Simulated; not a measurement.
# Ni2K4Be, PBE with spin-orbit coupling: a self-consistent calculation at fixed positions

Program: an electronic-structure code (development build), plane waves with its own PAW datasets. The cell is a known structure type with other elements put in, at an estimated volume. It was generated, and needn't be a real material.

## Input

Lengths are in Å, energies in eV and positions fractional. Keys for the starting density, mixing and convergence are left out.

```yaml
crystal:
  lattice:
    - [5.442032, 0.0, 0.0]
    - [-2.721016, 4.712938, 0.0]
    - [0.0, -3.141955, 8.1585]
  atoms:
    - { symbol: Ni, position: [0.07885, 0.1577, 0.23655], spin: 2, spin_axis: [0.0, -0.35938, 0.93319] }
    - { symbol: Ni, position: [0.92115, 0.8423, 0.76345], spin: 2, spin_axis: [0.0, -0.35938, 0.93319] }
    - { symbol: K, position: [0.37662, 0.75324, 0.12986] }
    - { symbol: K, position: [0.62338, 0.24676, 0.87014] }
    - { symbol: K, position: [0.20862, 0.41724, 0.62586] }
    - { symbol: K, position: [0.79138, 0.58276, 0.37414] }
    - { symbol: Be, position: [0.0, 0.0, 0.0] }
kpoints:
  mp_grid: { grid: [4, 4, 3], shift: [0.0, 0.0, 0.5] }
magnetization:
  noncollinear: true
  spin_orbit: true
scf:
  occupations: { method: gaussian, width: 0.0157 }
hamiltonian:
  pseudopotentials: { kind: paw_fr }
  xc: pbe
basis:
  ecutwfc: 420
```

## Result

- Free energy: -17919.9046 eV per cell, -2559.9864 eV per atom (its zero depends on the PAW datasets)
- Energy extrapolated to zero smearing: -17919.9046 eV per cell
- Valence electrons: 74
- k-points at the start of the run: 17
- Spin: spinor wavefunctions, with every site's spin moment under 0.01 μB

Electrons near each atom are the smooth valence density's integral over a sphere (radii in Å: Ni 1.38, K 1.40, Be 1.31). The spheres may overlap, only waves up to 11 Å⁻¹ are summed, and the values aren't ionic charges.

| Atom | Electrons |
|---|---|
| Ni 1 | 17.45 |
| Ni 2 | 17.45 |
| K 3 | 7.90 |
| K 4 | 7.90 |
| K 5 | 7.85 |
| K 6 | 7.85 |
| Be 7 | 2.32 |

Long-wave Fourier components of the smooth valence density, as its integral over the cell times exp(-iG·r), in electrons:

| h k l | d, Å | Re | Im |
|---|---|---|---|
| 0 0 1 | 8.159 | 4.44 | 0.00 |
| 1 0 0 | 4.628 | 23.2 | 0.00 |
| 1 -1 0 | 4.628 | 23.2 | 0.00 |
| 0 1 -1 | 4.628 | 23.2 | 0.00 |
| 0 1 0 | 4.398 | 7.46 | 0.00 |
| 1 0 -1 | 4.398 | 7.45 | 0.00 |
| 1 -1 1 | 4.398 | 7.45 | 0.00 |
| 0 0 2 | 4.079 | -30.3 | 0.00 |
| 1 0 1 | 3.734 | -16.8 | 0.00 |
| 1 -1 -1 | 3.734 | -16.8 | 0.00 |
| 0 1 -2 | 3.734 | -16.8 | 0.00 |
| 0 1 1 | 3.395 | -2.88 | 0.00 |
| 1 0 -2 | 3.395 | -2.88 | 0.00 |
| 1 -1 2 | 3.395 | -2.88 | 0.00 |

This state isn't known to be the ground state.
